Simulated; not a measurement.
# Mo2S4, a composed functional: a self-consistent calculation at fixed positions

Program: an electronic-structure code (development build), plane waves with its own PAW datasets. The cell is strained, with displaced atoms. It was generated, and needn't be a real material.

## Input

Lengths are in Å, energies in eV and positions fractional. Keys for the starting density, mixing and convergence are left out.

```yaml
crystal:
  lattice:
    - [3.201145, -0.023708, 0.012637]
    - [-1.621104, 2.735891, -0.031031]
    - [0.050426, -0.113872, 12.519394]
  atoms:
    - { symbol: Mo, position: [0.327067, 0.626993, 0.251873] }
    - { symbol: Mo, position: [0.662752, 0.349163, 0.752951] }
    - { symbol: S, position: [0.36109, 0.674644, 0.625296] }
    - { symbol: S, position: [0.695766, 0.329329, 0.137266] }
    - { symbol: S, position: [0.357929, 0.672393, 0.87061] }
    - { symbol: S, position: [0.617073, 0.295736, 0.369079] }
kpoints:
  mp_grid: { grid: [7, 7, 2], shift: [0.0, 0.5, 0.0] }
magnetization:
  spin_polarized: false
scf:
  occupations: { method: gaussian, width: 0.1231 }
  lower_state_search: "off"
hamiltonian:
  pseudopotentials: { kind: paw }
  xc: { exchange: pbe, correlation: lda }
basis:
  ecutwfc: 420
```

## Result

- Free energy: -13684.1096 eV per cell, -2280.6849 eV per atom (its zero depends on the PAW datasets)
- Energy extrapolated to zero smearing: -13684.1096 eV per cell
- Valence electrons: 52
- k-points at the start of the run: 50
- Spin: not polarised

Electrons near each atom are the smooth valence density's integral over a sphere (radii in Å: Mo 1.40, S 1.32). The spheres may overlap, only waves up to 11 Å⁻¹ are summed, and the values aren't ionic charges.

| Atom | Electrons |
|---|---|
| Mo 1 | 13.23 |
| Mo 2 | 13.02 |
| S 3 | 5.48 |
| S 4 | 5.69 |
| S 5 | 5.63 |
| S 6 | 5.65 |

Long-wave Fourier components of the smooth valence density, as its integral over the cell times exp(-iG·r), in electrons:

| h k l | d, Å | Re | Im |
|---|---|---|---|
| 0 0 1 | 12.518 | -0.18 | -0.33 |
| 0 0 2 | 6.259 | -25.3 | 0.76 |
| 0 0 3 | 4.173 | -0.67 | 0.79 |
| 0 0 4 | 3.129 | 5.09 | -0.83 |
| 1 -1 0 | 2.778 | -9.42 | 0.67 |
| 1 0 0 | 2.742 | -12.3 | -0.06 |
| 0 1 0 | 2.724 | -12.7 | -0.82 |
| 1 -1 1 | 2.721 | 7.00 | 0.12 |
| 1 -1 -1 | 2.703 | -7.64 | 0.00 |
| 1 0 -1 | 2.680 | 7.48 | 1.13 |
| 1 0 1 | 2.677 | -6.23 | -0.07 |
| 0 1 -1 | 2.671 | -4.99 | -0.63 |
| 0 1 1 | 2.651 | 4.43 | 0.58 |
| 1 -1 2 | 2.554 | 5.15 | 0.32 |

This state isn't known to be the ground state.
